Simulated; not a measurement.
# Zr2Ti2As2, LDA with spin-orbit coupling: a self-consistent calculation at fixed positions

Program: an electronic-structure code (development build), plane waves with its own PAW datasets. The cell is strained, with displaced atoms. It was generated, and needn't be a real material.

## Input

Lengths are in Å, energies in eV and positions fractional. Keys for the starting density, mixing and convergence are left out.

```yaml
crystal:
  lattice:
    - [-0.000245, 3.820003, 0.000119]
    - [3.828315, -0.000245, 0.002461]
    - [1.909233, 1.909647, -7.460588]
  atoms:
    - { symbol: Zr, position: [0.367496, 0.37049, 0.347511] }
    - { symbol: Zr, position: [0.770285, 0.631149, 0.638197] }
    - { symbol: Ti, position: [0.569266, 0.043918, 0.972705], spin: 1, spin_axis: [1.0, 0.0, 0.0] }
    - { symbol: Ti, position: [0.015441, 0.470958, 0.991553], spin: 1, spin_axis: [-0.5, 0.86602, 0.0] }
    - { symbol: As, position: [0.092552, 0.039998, 0.770166] }
    - { symbol: As, position: [0.857613, 0.904991, 0.26778] }
kpoints:
  mp_grid: { grid: [5, 5, 3], shift: [0.5, 0.5, 0.5] }
magnetization:
  noncollinear: true
  spin_orbit: true
scf:
  occupations: { method: methfessel_paxton, width: 0.0571 }
hamiltonian:
  pseudopotentials: { kind: paw_fr }
  xc: lda
basis:
  ecutwfc: 420
```

## Result

- Free energy: -22609.0440 eV per cell, -3768.1740 eV per atom (its zero depends on the PAW datasets)
- Energy extrapolated to zero smearing: -22609.0437 eV per cell
- Valence electrons: 78
- k-points at the start of the run: 75
- Spin: spinor wavefunctions
- Total spin moment of the cell: about (0.0, 0.0, 0.0) μB

Electrons near each atom are the smooth valence density's integral over a sphere (radii in Å: Zr 1.40, Ti 1.40, As 1.40). The spheres may overlap, only waves up to 11 Å⁻¹ are summed, and the values aren't ionic charges. The spin moments are the program's own, under a smooth weight round each atom that overlaps its neighbours', so an atom can show some of a neighbour's spin and they needn't add up to the total.

| Atom | Electrons | Spin moment (x, y, z), μB |
|---|---|---|
| Zr 1 | 10.07 | 0.00, 0.00, 0.00 |
| Zr 2 | 10.12 | 0.00, 0.00, 0.00 |
| Ti 3 | 11.37 | 0.01, 0.01, 0.00 |
| Ti 4 | 11.27 | 0.01, 0.01, 0.00 |
| As 5 | 14.68 | 0.00, 0.00, 0.00 |
| As 6 | 14.40 | 0.00, 0.00, 0.00 |

Long-wave Fourier components of the smooth valence density, as its integral over the cell times exp(-iG·r), in electrons:

| h k l | d, Å | Re | Im |
|---|---|---|---|
| 0 0 1 | 7.462 | 9.09 | 1.87 |
| 0 0 2 | 3.731 | -9.27 | 8.93 |
| 0 1 0 | 3.709 | 10.1 | -0.26 |
| 0 1 1 | 3.707 | 7.29 | -2.49 |
| 1 0 0 | 3.701 | 13.3 | 7.34 |
| 1 0 1 | 3.701 | 7.85 | 5.71 |
| 0 1 -1 | 3.036 | 3.31 | -7.16 |
| 0 1 2 | 3.032 | -7.63 | 0.49 |
| 1 0 -1 | 3.030 | -1.88 | -5.73 |
| 1 0 2 | 3.030 | -3.60 | -2.07 |
| 1 -1 0 | 2.704 | 13.3 | -1.23 |
| 1 1 1 | 2.704 | 14.0 | 2.22 |
| 1 -1 1 | 2.543 | -8.65 | 1.32 |
| 1 1 0 | 2.543 | -8.43 | 7.85 |

This state isn't known to be the ground state.
